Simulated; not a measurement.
# Pd5Sr, a composed functional: a self-consistent calculation at fixed positions

Program: an electronic-structure code (development build), plane waves with its own PAW datasets. The cell is disordered. It was generated, and needn't be a real material.

## Input

Lengths are in Å, energies in eV and positions fractional. Keys for the starting density, mixing and convergence are left out.

```yaml
crystal:
  lattice:
    - [6.849721, 0.079901, -0.018867]
    - [0.038697, 3.613513, -1.039509]
    - [-0.08991, -0.392949, 5.200346]
  atoms:
    - { symbol: Pd, position: [0.426989, 0.959733, 0.585435] }
    - { symbol: Pd, position: [0.757195, 0.595188, 0.512309] }
    - { symbol: Pd, position: [0.235175, 0.333572, 0.313002] }
    - { symbol: Pd, position: [0.474102, 0.611164, 0.994609] }
    - { symbol: Pd, position: [0.821526, 0.916062, 0.148252] }
    - { symbol: Sr, position: [0.032298, 0.226938, 0.783883] }
kpoints:
  mp_grid: { grid: [3, 5, 4], shift: [0.0, 0.5, 0.5] }
magnetization:
  spin_polarized: false
scf:
  occupations: { method: fermi_dirac }
  lower_state_search: "off"
hamiltonian:
  pseudopotentials: { kind: paw }
  xc: { exchange: { b88: 0.26, slater: 0.74 }, correlation: pbe }
basis:
  ecutwfc: 420
```

## Result

- Free energy: -37660.6817 eV per cell, -6276.7803 eV per atom (its zero depends on the PAW datasets)
- Energy extrapolated to zero smearing: -37660.5689 eV per cell
- Valence electrons: 100
- k-points at the start of the run: 30
- Spin: not polarised

Electrons near each atom are the smooth valence density's integral over a sphere (radii in Å: Pd 1.40, Sr 1.40). The spheres may overlap, only waves up to 11 Å⁻¹ are summed, and the values aren't ionic charges.

| Atom | Electrons |
|---|---|
| Pd 1 | 17.18 |
| Pd 2 | 17.15 |
| Pd 3 | 17.10 |
| Pd 4 | 17.02 |
| Pd 5 | 17.15 |
| Sr 6 | 8.16 |

Long-wave Fourier components of the smooth valence density, as its integral over the cell times exp(-iG·r), in electrons:

| h k l | d, Å | Re | Im |
|---|---|---|---|
| 1 0 0 | 6.848 | -13.4 | 3.26 |
| 0 0 1 | 4.889 | -8.27 | -9.77 |
| 1 0 -1 | 4.006 | 0.10 | 8.76 |
| 1 0 1 | 3.953 | 1.31 | -5.22 |
| 0 1 0 | 3.525 | -2.58 | 8.75 |
| 0 1 -1 | 3.493 | 1.72 | 2.30 |
| 2 0 0 | 3.424 | -8.47 | 20.9 |
| 1 1 0 | 3.154 | -18.2 | -11.4 |
| 1 1 -1 | 3.145 | 4.92 | 8.69 |
| 1 -1 0 | 3.114 | 23.6 | 14.5 |
| 1 -1 1 | 3.079 | 22.9 | 2.96 |
| 2 0 -1 | 2.823 | 14.6 | -21.6 |
| 2 0 1 | 2.786 | 18.3 | 22.5 |
| 0 1 1 | 2.479 | -2.75 | 6.29 |

This state isn't known to be the ground state.
